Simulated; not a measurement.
# Na2Cr2S4, r2SCAN: a self-consistent calculation at fixed positions

Program: an electronic-structure code (development build), plane waves with its own PAW datasets. The cell is a slab in vacuum. It was generated, and needn't be a real material.

## Input

Lengths are in Å, energies in eV and positions fractional. Keys for the starting density, mixing and convergence are left out.

```yaml
crystal:
  lattice:
    - [3.638381, 0.0, 0.0]
    - [-1.779474, 6.590444, 0.0]
    - [0.0, 0.0, 16.802625]
  atoms:
    - { symbol: Na, position: [0.673385, 0.469656, 0.067006] }
    - { symbol: Na, position: [0.16099, 0.39831, 0.246556] }
    - { symbol: Cr, position: [0.410749, 0.931602, 0.154247] }
    - { symbol: Cr, position: [0.898398, 0.874575, 0.338446] }
    - { symbol: S, position: [0.339995, 0.785989, 0.023495] }
    - { symbol: S, position: [0.805898, 0.710728, 0.204428] }
    - { symbol: S, position: [0.01714, 0.158628, 0.104713] }
    - { symbol: S, position: [0.481596, 0.089994, 0.291364] }
kpoints:
  mp_grid: { grid: [5, 3, 1], shift: [0.0, 0.0, 0.0] }
magnetization:
  spin_polarized: false
scf:
  occupations: { method: methfessel_paxton, width: 0.0219 }
  lower_state_search: "off"
hamiltonian:
  pseudopotentials: { kind: paw }
  xc: r2scan
basis:
  ecutwfc: 500
```

## Result

- Free energy: -13365.9621 eV per cell, -1670.7453 eV per atom (its zero depends on the PAW datasets)
- Energy extrapolated to zero smearing: -13365.9623 eV per cell
- Valence electrons: 70
- k-points at the start of the run: 8
- Spin: not polarised

Electrons near each atom are the smooth valence density's integral over a sphere (radii in Å: Na 1.40, Cr 1.40, S 1.32). The spheres may overlap, only waves up to 11 Å⁻¹ are summed, and the values aren't ionic charges.

| Atom | Electrons |
|---|---|
| Na 1 | 8.27 |
| Na 2 | 8.27 |
| Cr 3 | 13.14 |
| Cr 4 | 12.94 |
| S 5 | 5.09 |
| S 6 | 5.36 |
| S 7 | 5.26 |
| S 8 | 5.34 |

Long-wave Fourier components of the smooth valence density, as the integral over the cell of the density times exp(-iG·r), in electrons:

| h k l | d, Å | Re | Im |
|---|---|---|---|
| 0 0 1 | 16.803 | 19.5 | -51.2 |
| 0 0 2 | 8.401 | -16.1 | -14.3 |
| 0 1 0 | 6.590 | 12.8 | 10.6 |
| 0 1 1 | 6.135 | 2.70 | -11.3 |
| 0 1 -1 | 6.135 | -10.2 | 12.2 |
| 0 0 3 | 5.601 | 4.41 | -3.48 |
| 0 1 2 | 5.185 | -10.3 | 3.24 |
| 0 1 -2 | 5.185 | -4.23 | -3.51 |
| 0 1 3 | 4.268 | 1.80 | 1.08 |
| 0 1 -3 | 4.268 | -2.89 | 6.32 |
| 0 0 4 | 4.201 | -4.89 | -12.3 |
| 0 1 4 | 3.542 | -18.0 | -3.64 |
| 0 1 -4 | 3.542 | -14.1 | -8.18 |
| 1 0 0 | 3.513 | -0.54 | 0.47 |

This state isn't known to be the ground state. Spin polarisation was switched off, and a magnetic state may lie much lower.
